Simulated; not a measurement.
# Sc2Bi2Se6Cu2, r2SCAN: a self-consistent calculation at fixed positions

Program: an electronic-structure code (development build), plane waves with its own PAW datasets. The cell is a known structure type with other elements put in, then strained and with its atoms displaced. It was generated, and needn't be a real material.

## Input

Lengths are in Å, energies in eV and positions fractional. Keys for the starting density, mixing and convergence are left out.

```yaml
crystal:
  lattice:
    - [4.096342, -0.081014, 0.105837]
    - [2.186402, -7.010287, 0.010866]
    - [-0.275464, -0.064147, -10.612005]
  atoms:
    - { symbol: Sc, position: [0.01754, 0.991502, 0.999078] }
    - { symbol: Sc, position: [0.010342, 3.5e-05, 0.490514] }
    - { symbol: Bi, position: [0.733467, 0.493565, 0.751974] }
    - { symbol: Bi, position: [0.254118, 0.505475, 0.234377] }
    - { symbol: Se, position: [0.339115, 0.276378, 0.928932] }
    - { symbol: Se, position: [0.653349, 0.727882, 0.433028] }
    - { symbol: Se, position: [0.638843, 0.723518, 0.067082] }
    - { symbol: Se, position: [0.35855, 0.286535, 0.564388] }
    - { symbol: Se, position: [0.059274, 0.87556, 0.748738] }
    - { symbol: Se, position: [0.921175, 0.144746, 0.261429] }
    - { symbol: Cu, position: [0.452469, 0.068124, 0.743868] }
    - { symbol: Cu, position: [0.563876, 0.921523, 0.253833] }
kpoints:
  mp_grid: { grid: [5, 3, 2], shift: [0.0, 0.0, 0.5] }
magnetization:
  spin_polarized: false
scf:
  occupations: { method: fermi_dirac, width: 0.0246 }
  lower_state_search: "off"
hamiltonian:
  pseudopotentials: { kind: paw }
  xc: r2scan
basis:
  ecutwfc: 500
```

## Result

- Free energy: -75242.8818 eV per cell, -6270.2402 eV per atom (its zero depends on the PAW datasets)
- Energy extrapolated to zero smearing: -75242.8715 eV per cell
- Valence electrons: 186
- k-points at the start of the run: 15
- Spin: not polarised

Electrons near each atom are the smooth valence density's integral over a sphere (radii in Å: Sc 1.40, Bi 1.40, Se 1.40, Cu 1.40). The spheres may overlap, only waves up to 11 Å⁻¹ are summed, and the values aren't ionic charges.

| Atom | Electrons |
|---|---|
| Sc 1 | 9.23 |
| Sc 2 | 9.31 |
| Bi 3 | 12.52 |
| Bi 4 | 12.54 |
| Se 5 | 15.00 |
| Se 6 | 15.04 |
| Se 7 | 15.05 |
| Se 8 | 14.99 |
| Se 9 | 15.10 |
| Se 10 | 15.09 |
| Cu 11 | 18.61 |
| Cu 12 | 18.61 |

Long-wave Fourier components of the smooth valence density, as its integral over the cell times exp(-iG·r), in electrons:

| h k l | d, Å | Re | Im |
|---|---|---|---|
| 0 0 1 | 10.601 | -1.14 | -0.33 |
| 0 1 0 | 6.965 | 34.6 | 0.46 |
| 0 1 1 | 5.858 | 15.7 | 2.15 |
| 0 1 -1 | 5.785 | -20.8 | 0.48 |
| 0 0 2 | 5.300 | -31.0 | 1.23 |
| 0 1 2 | 4.246 | -14.9 | 4.95 |
| 0 1 -2 | 4.191 | -18.0 | -3.26 |
| 1 1 0 | 3.967 | -26.5 | -0.09 |
| 1 0 0 | 3.882 | -23.6 | 1.09 |
| 1 1 -1 | 3.774 | 8.89 | -1.93 |
| 1 0 -1 | 3.710 | -18.1 | -2.00 |
| 1 1 1 | 3.660 | -9.38 | -0.83 |
| 1 0 1 | 3.584 | 18.8 | -3.50 |
| 0 0 3 | 3.534 | 1.41 | -1.71 |

This state isn't known to be the ground state.
